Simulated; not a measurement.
# HfZr, a composed functional: a self-consistent calculation at fixed positions

Program: an electronic-structure code (development build), plane waves with its own PAW datasets. The cell is a crystal's, with a point defect. It was generated, and needn't be a real material.

## Input

Lengths are in Å, energies in eV and positions fractional. Keys for the starting density, mixing and convergence are left out.

```yaml
crystal:
  lattice:
    - [1.609985, 2.723787, 0.011196]
    - [-1.5762, 2.704281, 0.005633]
    - [0.008801, 0.015373, 4.940024]
  atoms:
    - { symbol: Hf, position: [0.445861, 0.227636, 0.262297] }
    - { symbol: Zr, position: [0.719379, 0.677888, 0.769831] }
kpoints:
  mp_grid: { grid: [6, 7, 4], shift: [0.5, 0.0, 0.0] }
magnetization:
  spin_polarized: false
scf:
  occupations: { method: fermi_dirac }
  lower_state_search: "off"
hamiltonian:
  pseudopotentials: { kind: paw }
  xc:
    exchange: { pbe: { weight: 1.0, kappa: 1.122, mu: 0.1973 } }
    correlation: pbesol
basis:
  ecutwfc: 420
```

## Result

- Free energy: -19890.5082 eV per cell, -9945.2541 eV per atom (its zero depends on the PAW datasets)
- Energy extrapolated to zero smearing: -19890.4762 eV per cell
- Valence electrons: 38
- k-points at the start of the run: 84
- Spin: not polarised

Electrons near each atom are the smooth valence density's integral over a sphere (radii in Å: Hf 1.40, Zr 1.40). The spheres may overlap, only waves up to 11 Å⁻¹ are summed, and the values aren't ionic charges.

| Atom | Electrons |
|---|---|
| Hf 1 | 24.11 |
| Zr 2 | 10.21 |

Long-wave Fourier components of the smooth valence density, as its integral over the cell times exp(-iG·r), in electrons:

| h k l | d, Å | Re | Im |
|---|---|---|---|
| 0 0 1 | 4.940 | -0.57 | -13.0 |
| 1 0 0 | 2.763 | -16.5 | -0.21 |
| 0 1 0 | 2.733 | -0.09 | -11.4 |
| 1 1 0 | 2.714 | -11.7 | 11.2 |
| 0 0 2 | 2.470 | -19.2 | 3.42 |
| 1 0 1 | 2.417 | -8.20 | 13.9 |
| 1 0 -1 | 2.405 | 10.1 | -12.0 |
| 0 1 1 | 2.392 | -18.6 | -2.31 |
| 0 1 -1 | 2.391 | 17.8 | 5.50 |
| 1 1 1 | 2.385 | 15.5 | 1.98 |
| 1 1 -1 | 2.372 | -15.2 | -4.59 |
| 1 0 2 | 1.847 | 10.7 | -0.70 |
| 1 0 -2 | 1.836 | 10.8 | 2.78 |
| 0 1 2 | 1.833 | 0.75 | 8.32 |

This state isn't known to be the ground state.
